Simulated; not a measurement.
# Ag8As4K4O16, r2SCAN: a self-consistent calculation at fixed positions

Program: an electronic-structure code (development build), plane waves with its own PAW datasets. The cell is strained, with displaced atoms. It was generated, and needn't be a real material.

## Input

Lengths are in Å, energies in eV and positions fractional. Keys for the starting density, mixing and convergence are left out.

```yaml
crystal:
  lattice:
    - [-5.880493, 0.099511, 6.953587]
    - [5.833722, 0.052844, 6.914598]
    - [-0.023334, 5.687373, 0.063503]
  atoms:
    - { symbol: Ag, position: [0.373972, 0.375475, 0.501751] }
    - { symbol: Ag, position: [0.373299, 0.877711, 0.998456] }
    - { symbol: Ag, position: [0.874789, 0.370116, 0.005278] }
    - { symbol: Ag, position: [0.873913, 0.876027, 0.496572] }
    - { symbol: Ag, position: [0.123637, 0.128316, 0.501534] }
    - { symbol: Ag, position: [0.1267, 0.622364, 0.003433] }
    - { symbol: Ag, position: [0.626269, 0.124874, 0.003094] }
    - { symbol: Ag, position: [0.629655, 0.62663, 0.496498] }
    - { symbol: As, position: [0.999685, 0.000229, 0.004473] }
    - { symbol: As, position: [0.999672, 0.502768, 0.497028] }
    - { symbol: As, position: [0.495986, 0.001963, 0.498752] }
    - { symbol: As, position: [0.498285, 0.503387, 0.00203] }
    - { symbol: K, position: [0.241775, 0.251148, 0.000507] }
    - { symbol: K, position: [0.248673, 0.756178, 0.49738] }
    - { symbol: K, position: [0.750807, 0.251666, 0.504952] }
    - { symbol: K, position: [0.756409, 0.749638, 0.996612] }
    - { symbol: O, position: [0.015163, 0.349205, 0.668696] }
    - { symbol: O, position: [0.020127, 0.847926, 0.166] }
    - { symbol: O, position: [0.517354, 0.34564, 0.16705] }
    - { symbol: O, position: [0.517984, 0.848331, 0.670084] }
    - { symbol: O, position: [0.483018, 0.146861, 0.676631] }
    - { symbol: O, position: [0.489469, 0.649158, 0.165189] }
    - { symbol: O, position: [0.986406, 0.151294, 0.167744] }
    - { symbol: O, position: [0.984293, 0.649897, 0.664549] }
    - { symbol: O, position: [0.348102, 0.012917, 0.325793] }
    - { symbol: O, position: [0.3483, 0.519952, 0.836461] }
    - { symbol: O, position: [0.842592, 0.013589, 0.830869] }
    - { symbol: O, position: [0.846932, 0.51815, 0.337662] }
    - { symbol: O, position: [0.151312, 0.485885, 0.326482] }
    - { symbol: O, position: [0.149636, 0.9847, 0.829774] }
    - { symbol: O, position: [0.652744, 0.486548, 0.82698] }
    - { symbol: O, position: [0.653768, 0.9813, 0.331225] }
kpoints:
  mp_grid: { grid: [2, 2, 3], shift: [0.5, 0.0, 0.0] }
magnetization:
  spin_polarized: false
scf:
  occupations: { method: fermi_dirac, width: 0.0168 }
  lower_state_search: "off"
hamiltonian:
  pseudopotentials: { kind: paw }
  xc: r2scan
basis:
  ecutwfc: 500
```

## Result

- Free energy: -95551.1003 eV per cell, -2985.9719 eV per atom (its zero depends on the PAW datasets)
- Energy extrapolated to zero smearing: -95551.1003 eV per cell
- Valence electrons: 344
- k-points at the start of the run: 6
- Spin: not polarised

Electrons near each atom are the smooth valence density's integral over a sphere (radii in Å: Ag 1.40, As 1.40, K 1.40, O 0.95). The spheres may overlap, only waves up to 11 Å⁻¹ are summed, and the values aren't ionic charges.

| Atom | Electrons |
|---|---|
| Ag 1 | 17.99 |
| Ag 2 | 18.03 |
| Ag 3 | 18.01 |
| Ag 4 | 18.03 |
| Ag 5 | 18.03 |
| Ag 6 | 18.05 |
| Ag 7 | 18.05 |
| Ag 8 | 18.05 |
| As 9 | 17.19 |
| As 10 | 17.38 |
| As 11 | 17.11 |
| As 12 | 17.30 |
| K 13 | 7.87 |
| K 14 | 7.87 |
| K 15 | 7.87 |
| K 16 | 7.87 |
| O 17 | 5.82 |
| O 18 | 5.86 |
| O 19 | 5.80 |
| O 20 | 5.82 |
| O 21 | 5.83 |
| O 22 | 5.88 |
| O 23 | 5.85 |
| O 24 | 5.86 |
| O 25 | 5.81 |
| O 26 | 5.83 |
| O 27 | 5.75 |
| O 28 | 5.83 |
| O 29 | 5.84 |
| O 30 | 5.84 |
| O 31 | 5.80 |
| O 32 | 5.80 |

Long-wave Fourier components of the smooth valence density, as its integral over the cell times exp(-iG·r), in electrons:

| h k l | d, Å | Re | Im |
|---|---|---|---|
| 1 0 0 | 8.977 | 1.36 | 0.26 |
| 0 1 0 | 8.919 | 0.56 | 0.02 |
| 1 1 0 | 6.933 | -0.91 | -0.79 |
| 1 -1 0 | 5.857 | -0.10 | 0.64 |
| 0 0 1 | 5.686 | 0.53 | -1.84 |
| 1 0 1 | 4.849 | -0.28 | -2.04 |
| 0 1 1 | 4.812 | 0.92 | -0.14 |
| 0 1 -1 | 4.777 | 0.12 | -1.21 |
| 1 0 -1 | 4.760 | -0.78 | 0.02 |
| 2 0 0 | 4.489 | 46.5 | -0.33 |
| 0 2 0 | 4.460 | 48.8 | -0.97 |
| 1 1 1 | 4.445 | 50.1 | 0.05 |
| 1 1 -1 | 4.350 | 49.1 | 1.01 |
| 2 1 0 | 4.309 | -0.17 | 0.05 |

This state isn't known to be the ground state.
